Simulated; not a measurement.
# TiSnPd2, r2SCAN: a self-consistent calculation at fixed positions

Program: an electronic-structure code (development build), plane waves with its own PAW datasets. The cell is a known structure type with other elements put in, at an estimated volume. It was generated, and needn't be a real material.

## Input

Lengths are in Å, energies in eV and positions fractional. Keys for the starting density, mixing and convergence are left out.

```yaml
crystal:
  lattice:
    - [0.0, 3.131473, 3.131473]
    - [3.131473, 0.0, 3.131473]
    - [3.131473, 3.131473, 0.0]
  atoms:
    - { symbol: Ti, position: [0.5, 0.5, 0.5] }
    - { symbol: Sn, position: [0.0, 0.0, 0.0] }
    - { symbol: Pd, position: [0.25, 0.25, 0.25] }
    - { symbol: Pd, position: [0.75, 0.75, 0.75] }
kpoints:
  mp_grid: { grid: [5, 5, 5], shift: [0.0, 0.0, 0.0] }
magnetization:
  spin_polarized: false
scf:
  occupations: { method: methfessel_paxton, width: 0.093 }
  lower_state_search: "off"
hamiltonian:
  pseudopotentials: { kind: paw }
  xc: r2scan
basis:
  ecutwfc: 500
```

## Result

- Free energy: -22516.8081 eV per cell, -5629.2020 eV per atom (its zero depends on the PAW datasets)
- Energy extrapolated to zero smearing: -22516.8075 eV per cell
- Valence electrons: 62
- k-points at the start of the run: 10
- Spin: not polarised

Electrons near each atom are the smooth valence density's integral over a sphere (radii in Å: Ti 1.40, Sn 1.40, Pd 1.40). The spheres may overlap, only waves up to 11 Å⁻¹ are summed, and the values aren't ionic charges.

| Atom | Electrons |
|---|---|
| Ti 1 | 10.93 |
| Sn 2 | 12.55 |
| Pd 3 | 17.61 |
| Pd 4 | 17.61 |

Long-wave Fourier components of the smooth valence density, as the integral over the cell of the density times exp(-iG·r), in electrons:

| h k l | d, Å | Re | Im |
|---|---|---|---|
| 0 0 1 | 3.616 | 1.13 | 0.00 |
| 0 1 0 | 3.616 | 1.13 | 0.00 |
| 1 0 0 | 3.616 | 1.13 | 0.00 |
| 1 1 1 | 3.616 | 1.13 | 0.00 |
| 0 1 1 | 3.131 | -8.22 | 0.00 |
| 1 0 1 | 3.131 | -8.22 | 0.00 |
| 1 1 0 | 3.131 | -8.22 | 0.00 |
| 0 1 -1 | 2.214 | 28.4 | 0.00 |
| 1 0 -1 | 2.214 | 28.4 | 0.00 |
| 1 1 2 | 2.214 | 28.4 | 0.00 |
| 1 -1 0 | 2.214 | 28.4 | 0.00 |
| 1 2 1 | 2.214 | 28.4 | 0.00 |
| 2 1 1 | 2.214 | 28.4 | 0.00 |
| 0 1 2 | 1.888 | 0.39 | 0.00 |

This state isn't known to be the ground state.
